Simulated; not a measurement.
# I2Cl4Rb2Pt, PBE: a self-consistent calculation at fixed positions

Program: an electronic-structure code (development build), plane waves with its own PAW datasets. The cell is a known structure type with other elements put in, at an estimated volume. It was generated, and needn't be a real material.

## Input

Lengths are in Å, energies in eV and positions fractional. Keys for the starting density, mixing and convergence are left out.

```yaml
crystal:
  lattice:
    - [-4.062264, 4.062264, 4.483376]
    - [4.062264, -4.062264, 4.483376]
    - [4.062264, 4.062264, -4.483376]
  atoms:
    - { symbol: I, position: [0.34743, 0.34743, 0.0] }
    - { symbol: I, position: [0.65257, 0.65257, 0.0] }
    - { symbol: Cl, position: [0.1997, 0.1997, 0.3994] }
    - { symbol: Cl, position: [0.1997, 0.8003, 0.0] }
    - { symbol: Cl, position: [0.8003, 0.8003, 0.6006] }
    - { symbol: Cl, position: [0.8003, 0.1997, 0.0] }
    - { symbol: Rb, position: [0.75, 0.25, 0.5] }
    - { symbol: Rb, position: [0.25, 0.75, 0.5] }
    - { symbol: Pt, position: [0.0, 0.0, 0.0] }
kpoints:
  mp_grid: { grid: [3, 3, 3], shift: [0.0, 0.0, 0.0] }
magnetization:
  spin_polarized: false
scf:
  occupations: { method: fermi_dirac, width: 0.0595 }
  lower_state_search: "off"
hamiltonian:
  pseudopotentials: { kind: paw }
  xc: pbe
basis:
  ecutwfc: 420
```

## Result

- Free energy: -38410.8882 eV per cell, -4267.8765 eV per atom (its zero depends on the PAW datasets)
- Energy extrapolated to zero smearing: -38410.8881 eV per cell
- Valence electrons: 98
- k-points at the start of the run: 6
- Spin: not polarised

Electrons near each atom are the smooth valence density's integral over a sphere (radii in Å: I 1.40, Cl 1.28, Rb 1.40, Pt 1.40). The spheres may overlap, only waves up to 11 Å⁻¹ are summed, and the values aren't ionic charges.

| Atom | Electrons |
|---|---|
| I 1 | 15.05 |
| I 2 | 15.05 |
| Cl 3 | 6.27 |
| Cl 4 | 6.27 |
| Cl 5 | 6.27 |
| Cl 6 | 6.27 |
| Rb 7 | 7.42 |
| Rb 8 | 7.42 |
| Pt 9 | 17.14 |

Long-wave Fourier components of the smooth valence density, as its integral over the cell times exp(-iG·r), in electrons:

| h k l | d, Å | Re | Im |
|---|---|---|---|
| 0 1 0 | 6.021 | 6.18 | 0.00 |
| 0 1 -1 | 6.021 | 6.18 | 0.00 |
| 1 0 0 | 6.021 | 6.18 | 0.00 |
| 1 0 -1 | 6.021 | 6.18 | 0.00 |
| 0 0 1 | 5.745 | 32.8 | 0.00 |
| 1 -1 0 | 5.745 | 32.8 | 0.00 |
| 1 1 -1 | 4.483 | 13.6 | 0.00 |
| 1 -1 1 | 4.062 | 33.7 | 0.00 |
| 1 -1 -1 | 4.062 | 33.7 | 0.00 |
| 0 2 -1 | 3.534 | 16.0 | 0.00 |
| 1 1 0 | 3.534 | 16.0 | 0.00 |
| 1 1 -2 | 3.534 | 16.0 | 0.00 |
| 2 0 -1 | 3.534 | 16.0 | 0.00 |
| 0 1 1 | 3.367 | -4.94 | 0.00 |

This state isn't known to be the ground state.
